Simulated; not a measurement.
# S4N4C4Ca2, r2SCAN: a self-consistent calculation at fixed positions

Program: an electronic-structure code (development build), plane waves with its own PAW datasets. The cell is strained, with displaced atoms. It was generated, and needn't be a real material.

## Input

Lengths are in Å, energies in eV and positions fractional. Keys for the starting density, mixing and convergence are left out.

```yaml
crystal:
  lattice:
    - [4.846912, 3.222118, 0.0056]
    - [4.854996, -3.234221, -0.007134]
    - [0.1149, -0.015745, -7.89926]
  atoms:
    - { symbol: S, position: [0.755873, 0.867584, 0.329529] }
    - { symbol: S, position: [0.148136, 0.271149, 0.177639] }
    - { symbol: S, position: [0.255858, 0.147011, 0.675712] }
    - { symbol: S, position: [0.846727, 0.736909, 0.829328] }
    - { symbol: "N", position: [0.776857, 0.341279, 0.551055] }
    - { symbol: "N", position: [0.659086, 0.234861, 0.940979] }
    - { symbol: "N", position: [0.228891, 0.66991, 0.445697] }
    - { symbol: "N", position: [0.346426, 0.771457, 0.045036] }
    - { symbol: C, position: [0.985103, 0.265658, 0.602107] }
    - { symbol: C, position: [0.744288, 0.012503, 0.901911] }
    - { symbol: C, position: [0.019261, 0.757922, 0.392571] }
    - { symbol: C, position: [0.239108, 0.986733, 0.112221] }
    - { symbol: Ca, position: [0.595544, 0.404969, 0.256754] }
    - { symbol: Ca, position: [0.415793, 0.600621, 0.742429] }
kpoints:
  mp_grid: { grid: [4, 4, 3], shift: [0.0, 0.5, 0.0] }
magnetization:
  spin_polarized: false
scf:
  occupations: { method: fermi_dirac }
  lower_state_search: "off"
hamiltonian:
  pseudopotentials: { kind: paw }
  xc: r2scan
basis:
  ecutwfc: 500
```

## Result

- Free energy: -9818.5530 eV per cell, -701.3252 eV per atom (its zero depends on the PAW datasets)
- Energy extrapolated to zero smearing: -9818.5530 eV per cell
- Valence electrons: 80
- k-points at the start of the run: 24
- Spin: not polarised

Electrons near each atom are the smooth valence density's integral over a sphere (radii in Å: S 1.32, N 1.02, C 1.06, Ca 1.40). The spheres may overlap, only waves up to 11 Å⁻¹ are summed, and the values aren't ionic charges.

| Atom | Electrons |
|---|---|
| S 1 | 5.96 |
| S 2 | 5.68 |
| S 3 | 5.81 |
| S 4 | 5.75 |
| N 5 | 5.34 |
| N 6 | 5.20 |
| N 7 | 5.31 |
| N 8 | 5.09 |
| C 9 | 4.88 |
| C 10 | 4.65 |
| C 11 | 4.97 |
| C 12 | 4.44 |
| Ca 13 | 8.30 |
| Ca 14 | 8.31 |

Long-wave Fourier components of the smooth valence density, as the integral over the cell of the density times exp(-iG·r), in electrons:

| h k l | d, Å | Re | Im |
|---|---|---|---|
| 0 0 1 | 7.899 | -0.87 | -0.04 |
| 0 1 0 | 5.381 | -5.13 | 0.14 |
| 1 0 0 | 5.369 | -4.88 | 0.53 |
| 1 1 0 | 4.850 | 15.2 | -0.78 |
| 0 1 1 | 4.471 | 6.52 | -0.22 |
| 1 0 1 | 4.450 | -7.47 | -0.82 |
| 1 0 -1 | 4.430 | -7.50 | 1.34 |
| 0 1 -1 | 4.424 | 8.37 | 0.57 |
| 1 1 1 | 4.161 | 0.67 | -0.56 |
| 1 1 -1 | 4.107 | -2.64 | 0.82 |
| 0 0 2 | 3.950 | -6.12 | 0.94 |
| 1 -1 0 | 3.228 | -0.43 | -0.05 |
| 0 1 2 | 3.201 | -4.83 | 1.11 |
| 1 0 2 | 3.189 | -5.63 | -0.04 |

This state isn't known to be the ground state.
